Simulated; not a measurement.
# S6O2N4, a composed functional: a self-consistent calculation at fixed positions

Program: an electronic-structure code (development build), plane waves with its own PAW datasets. The cell matches entry 7005890 of the Crystallography Open Database, at 0.963 times its volume per atom.

## Input

Lengths are in Å, energies in eV and positions fractional. Keys for the starting density, mixing and convergence are left out.

```yaml
crystal:
  lattice:
    - [3.76094977, 4.55738038, 0.0]
    - [3.76094977, -4.55738038, 0.0]
    - [3.04319445, 0.0, -6.26164314]
  atoms:
    - { symbol: S, position: [0.43921, 0.26627, 0.79148] }
    - { symbol: S, position: [0.26627, 0.43921, 0.29148] }
    - { symbol: O, position: [0.21939, 0.17341, 0.9832] }
    - { symbol: O, position: [0.17341, 0.21939, 0.4832] }
    - { symbol: S, position: [0.44613, 0.96119, 0.67191] }
    - { symbol: S, position: [0.96119, 0.44613, 0.17191] }
    - { symbol: "N", position: [0.60669, 0.83671, 0.8006] }
    - { symbol: "N", position: [0.83671, 0.60669, 0.3006] }
    - { symbol: S, position: [0.74182, 0.99412, 0.90207] }
    - { symbol: S, position: [0.99412, 0.74182, 0.40207] }
    - { symbol: "N", position: [0.67724, 0.24376, 0.8605] }
    - { symbol: "N", position: [0.24376, 0.67724, 0.3605] }
kpoints:
  mp_grid: { grid: [4, 4, 3], shift: [0.5, 0.5, 0.5] }
magnetization:
  spin_polarized: false
scf:
  occupations: { method: fermi_dirac }
  lower_state_search: "off"
hamiltonian:
  pseudopotentials: { kind: paw }
  xc:
    exchange: { pbe: { weight: 1.0, kappa: 1.193, mu: 0.1871 } }
    correlation: pbe
basis:
  ecutwfc: 420
```

## Result

- Free energy: -8039.8473 eV per cell, -669.9873 eV per atom (its zero depends on the PAW datasets)
- Energy extrapolated to zero smearing: -8039.8473 eV per cell
- Valence electrons: 68
- k-points at the start of the run: 16
- Spin: not polarised

Electrons near each atom are the smooth valence density's integral over a sphere (radii in Å: S 1.32, O 0.95, N 1.02). The spheres may overlap, only waves up to 11 Å⁻¹ are summed, and the values aren't ionic charges.

| Atom | Electrons |
|---|---|
| S 1 | 7.19 |
| S 2 | 7.19 |
| O 3 | 5.90 |
| O 4 | 5.90 |
| S 5 | 5.83 |
| S 6 | 5.83 |
| N 7 | 5.29 |
| N 8 | 5.29 |
| S 9 | 6.64 |
| S 10 | 6.64 |
| N 11 | 5.32 |
| N 12 | 5.32 |

Long-wave Fourier components of the smooth valence density, as its integral over the cell times exp(-iG·r), in electrons:

| h k l | d, Å | Re | Im |
|---|---|---|---|
| 0 1 0 | 5.432 | 0.36 | -6.07 |
| 1 0 0 | 5.432 | 0.36 | -6.07 |
| 0 1 1 | 5.080 | 13.2 | 10.7 |
| 1 0 1 | 5.080 | -13.2 | -10.7 |
| 1 -1 0 | 4.557 | -0.95 | 0.00 |
| 1 -1 1 | 3.685 | -2.08 | 1.69 |
| 1 -1 -1 | 3.685 | 2.08 | 1.69 |
| 0 1 -1 | 3.535 | -2.24 | -23.3 |
| 1 0 -1 | 3.535 | 2.24 | 23.3 |
| 1 1 0 | 3.383 | -14.7 | 3.08 |
| 0 1 2 | 3.251 | 5.25 | -8.50 |
| 1 0 2 | 3.251 | 5.25 | -8.50 |
| 0 0 2 | 3.131 | -3.67 | 15.7 |
| 1 1 2 | 3.059 | -9.21 | -1.91 |

This state isn't known to be the ground state.
